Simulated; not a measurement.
# MnS, a composed functional: a self-consistent calculation at fixed positions

Program: an electronic-structure code (development build), plane waves with its own PAW datasets. The cell is strained, with displaced atoms. It was generated, and needn't be a real material.

## Input

Lengths are in Å, energies in eV and positions fractional. Keys for the starting density, mixing and convergence are left out.

```yaml
crystal:
  lattice:
    - [-0.077833, 2.671549, 2.567783]
    - [2.671467, -0.034789, 2.52474]
    - [2.59963, 2.556668, 0.037048]
  atoms:
    - { symbol: Mn, position: [0.013281, 0.02106, 0.112349] }
    - { symbol: S, position: [0.412345, 0.537091, 0.694264] }
kpoints:
  mp_grid: { grid: [4, 4, 4], shift: [0, 0, 0] }
magnetization:
  spin_polarized: false
scf:
  occupations: { method: fermi_dirac }
hamiltonian:
  pseudopotentials: { kind: paw }
  xc:
    exchange: pbe
    correlation: pbe
    exx: [{ coeff: 0.195, omega: 0.974 }, { coeff: 0.045 }]
basis:
  ecutwfc: 420
```

## Result

The hybrid ran on the mesh above. Its free energy and density were then corrected to a 6×6×6 mesh, by adding the change that a PBE run showed between the two meshes.

- Free energy: -4798.9125 eV per cell, -2399.4562 eV per atom (its zero depends on the PAW datasets)
- Valence electrons: 21
- k-points at the start of the run: 36
- Spin: not polarised

Electrons near each atom are the smooth valence density's integral over a sphere (radii in Å: Mn 1.40, S 1.32). The spheres may overlap, only waves up to 11 Å⁻¹ are summed, and the values aren't ionic charges.

| Atom | Electrons |
|---|---|
| Mn 1 | 14.17 |
| S 2 | 5.35 |

Long-wave Fourier components of the smooth valence density, as its integral over the cell times exp(-iG·r), in electrons:

| h k l | d, Å | Re | Im |
|---|---|---|---|
| 1 0 0 | 3.101 | 8.20 | -2.45 |
| 0 1 0 | 3.032 | 7.77 | -0.74 |
| 1 1 1 | 2.986 | 4.64 | -6.23 |
| 0 0 1 | 2.928 | 7.00 | -4.23 |
| 0 1 1 | 2.671 | 6.67 | -9.11 |
| 1 0 1 | 2.627 | 8.24 | -7.99 |
| 1 1 0 | 2.527 | 10.7 | -1.45 |
| 1 -1 0 | 1.928 | 7.76 | 0.80 |
| 2 1 1 | 1.850 | 4.20 | -6.06 |
| 1 0 -1 | 1.837 | 5.55 | 4.47 |
| 1 2 1 | 1.835 | 3.57 | -6.36 |
| 1 1 2 | 1.823 | -0.63 | -7.24 |
| 0 1 -1 | 1.794 | 5.87 | 3.98 |
| 1 -1 -1 | 1.631 | 4.35 | 3.95 |

This state isn't known to be the ground state.
